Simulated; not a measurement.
# H4BrI5O2K2, PBE: a self-consistent calculation at fixed positions

Program: an electronic-structure code (development build), plane waves with its own PAW datasets. The cell is a crystal's, with a point defect. It was generated, and needn't be a real material.

## Input

Lengths are in Å, energies in eV and positions fractional. Keys for the starting density, mixing and convergence are left out.

```yaml
crystal:
  lattice:
    - [4.512887, 0.00762, -0.031657]
    - [0.016539, 9.807954, 0.057866]
    - [0.249267, 0.050318, 8.292484]
  atoms:
    - { symbol: H, position: [0.374054, 0.794358, 0.362985] }
    - { symbol: H, position: [0.866272, 0.215175, 0.865528] }
    - { symbol: H, position: [0.384593, 0.64941, 0.341311] }
    - { symbol: H, position: [0.875815, 0.35399, 0.842565] }
    - { symbol: Br, position: [0.379129, 0.029447, 0.996541] }
    - { symbol: I, position: [0.899241, 0.963239, 0.506634] }
    - { symbol: O, position: [0.396603, 0.73683, 0.292663] }
    - { symbol: O, position: [0.885267, 0.267746, 0.796479] }
    - { symbol: I, position: [0.93632, 0.450359, 0.413527] }
    - { symbol: I, position: [0.432947, 0.544955, 0.904616] }
    - { symbol: K, position: [0.91949, 0.76217, 0.124553] }
    - { symbol: K, position: [0.398395, 0.240993, 0.623844] }
    - { symbol: I, position: [0.164516, 0.242895, 0.195375] }
    - { symbol: I, position: [0.676715, 0.761313, 0.703929] }
kpoints:
  mp_grid: { grid: [4, 2, 2], shift: [0.5, 0.0, 0.0] }
magnetization:
  spin_polarized: false
scf:
  occupations: { method: fermi_dirac }
  lower_state_search: "off"
hamiltonian:
  pseudopotentials: { kind: paw }
  xc: pbe
basis:
  ecutwfc: 420
```

## Result

- Free energy: -44626.3395 eV per cell, -3187.5957 eV per atom (its zero depends on the PAW datasets)
- Energy extrapolated to zero smearing: -44626.3393 eV per cell
- Valence electrons: 126
- k-points at the start of the run: 8
- Spin: not polarised

Electrons near each atom are the smooth valence density's integral over a sphere (radii in Å: H 0.66, Br 1.40, I 1.40, O 0.95, K 1.40). The spheres may overlap, only waves up to 11 Å⁻¹ are summed, and the values aren't ionic charges.

| Atom | Electrons |
|---|---|
| H 1 | 1.53 |
| H 2 | 1.75 |
| H 3 | 1.11 |
| H 4 | 1.14 |
| Br 5 | 6.00 |
| I 6 | 15.12 |
| O 7 | 6.17 |
| O 8 | 6.24 |
| I 9 | 15.07 |
| I 10 | 15.11 |
| K 11 | 7.83 |
| K 12 | 7.83 |
| I 13 | 14.97 |
| I 14 | 15.06 |

Long-wave Fourier components of the smooth valence density, as its integral over the cell times exp(-iG·r), in electrons:

| h k l | d, Å | Re | Im |
|---|---|---|---|
| 0 1 0 | 9.807 | -7.54 | 2.01 |
| 0 0 1 | 8.294 | -8.93 | 1.75 |
| 0 1 1 | 6.370 | -17.7 | -0.41 |
| 0 1 -1 | 6.296 | 0.56 | -0.50 |
| 0 2 0 | 4.904 | -13.5 | 6.31 |
| 1 0 0 | 4.512 | 8.32 | 4.36 |
| 0 2 1 | 4.243 | -4.52 | -17.0 |
| 0 2 -1 | 4.199 | -11.2 | -19.4 |
| 0 0 2 | 4.147 | -2.32 | 2.60 |
| 1 1 0 | 4.104 | -13.1 | -10.1 |
| 1 -1 0 | 4.094 | 26.4 | 19.6 |
| 1 0 1 | 4.002 | -36.2 | -38.8 |
| 1 0 -1 | 3.926 | 0.57 | 3.58 |
| 0 1 2 | 3.836 | 5.66 | -23.8 |

This state isn't known to be the ground state.
